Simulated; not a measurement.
# N3H8MnCl2, PBE: a self-consistent calculation at fixed positions

Program: an electronic-structure code (development build), plane waves with its own PAW datasets. The cell is a crystal's, with a point defect. It was generated, and needn't be a real material.

## Input

Lengths are in Å, energies in eV and positions fractional. Keys for the starting density, mixing and convergence are left out.

```yaml
crystal:
  lattice:
    - [4.585766, 4.150912, -0.048879]
    - [4.51304, -4.068471, 0.092346]
    - [1.129035, 0.083295, -4.183308]
  atoms:
    - { symbol: "N", position: [0.235662, 0.848184, 0.610654] }
    - { symbol: "N", position: [0.748811, 0.159515, 0.376954] }
    - { symbol: "N", position: [0.858743, 0.251858, 0.604791] }
    - { symbol: H, position: [0.339965, 0.983835, 0.501732] }
    - { symbol: H, position: [0.009554, 0.668208, 0.498101] }
    - { symbol: H, position: [0.678506, 0.995061, 0.522337] }
    - { symbol: H, position: [0.983354, 0.316778, 0.474946] }
    - { symbol: Mn, position: [0.99909, 0.014655, 0.001301] }
    - { symbol: Cl, position: [0.295412, 0.276587, 0.002095] }
    - { symbol: Cl, position: [0.733445, 0.711662, 0.010266] }
    - { symbol: H, position: [0.365288, 0.736452, 0.706383] }
    - { symbol: H, position: [0.266048, 0.634409, 0.279099] }
    - { symbol: H, position: [0.635934, 0.258495, 0.301163] }
    - { symbol: H, position: [0.721285, 0.363697, 0.718279] }
kpoints:
  mp_grid: { grid: [3, 3, 4], shift: [0.0, 0.5, 0.0] }
magnetization:
  spin_polarized: true
scf:
  occupations: { method: fermi_dirac, width: 0.1102 }
hamiltonian:
  pseudopotentials: { kind: paw }
  xc: pbe
total_charge: -1
basis:
  ecutwfc: 420
```

## Result

- Free energy: -7332.0919 eV per cell, -523.7208 eV per atom (its zero depends on the PAW datasets)
- Energy extrapolated to zero smearing: -7332.0832 eV per cell
- Valence electrons: 53
- k-points at the start of the run: 19
- Spin: collinear
- Total spin moment of the cell: about 5.0 μB

Electrons near each atom are the smooth valence density's integral over a sphere (radii in Å: N 1.02, H 0.66, Mn 1.40, Cl 1.28). The spheres may overlap, only waves up to 11 Å⁻¹ are summed, and the values aren't ionic charges. The spin moments are the program's own, from other spheres that don't overlap.

| Atom | Electrons | Spin moment, μB |
|---|---|---|
| N 1 | 5.06 | 0.00 |
| N 2 | 5.37 | 0.01 |
| N 3 | 5.41 | 0.01 |
| H 4 | 0.88 | 0.01 |
| H 5 | 0.49 | 0.29 |
| H 6 | 0.74 | 0.00 |
| H 7 | 1.14 | 0.00 |
| Mn 8 | 13.97 | 4.05 |
| Cl 9 | 6.24 | 0.02 |
| Cl 10 | 6.23 | 0.08 |
| H 11 | 0.83 | 0.01 |
| H 12 | 0.46 | -0.22 |
| H 13 | 1.09 | 0.00 |
| H 14 | 0.80 | 0.00 |

Long-wave Fourier components of the smooth valence density, as its integral over the cell times exp(-iG·r), in electrons:

| h k l | d, Å | Re | Im |
|---|---|---|---|
| 1 0 0 | 6.029 | 13.9 | 3.53 |
| 0 1 0 | 5.979 | 15.6 | -5.53 |
| 1 1 0 | 4.398 | 14.2 | -2.98 |
| 0 0 1 | 4.187 | 9.15 | 1.81 |
| 1 -1 0 | 4.107 | 8.36 | 1.94 |
| 1 0 1 | 3.816 | 10.4 | -0.34 |
| 0 1 1 | 3.697 | 3.91 | 1.81 |
| 1 1 1 | 3.514 | 2.17 | 3.29 |
| 0 1 -1 | 3.213 | 7.70 | 1.20 |
| 1 0 -1 | 3.155 | 3.86 | -3.04 |
| 2 0 0 | 3.014 | -4.39 | 4.12 |
| 0 2 0 | 2.989 | -3.04 | -2.27 |
| 1 -1 1 | 2.984 | 26.4 | -2.51 |
| 1 -1 -1 | 2.882 | 22.6 | 0.53 |

This state isn't known to be the ground state.
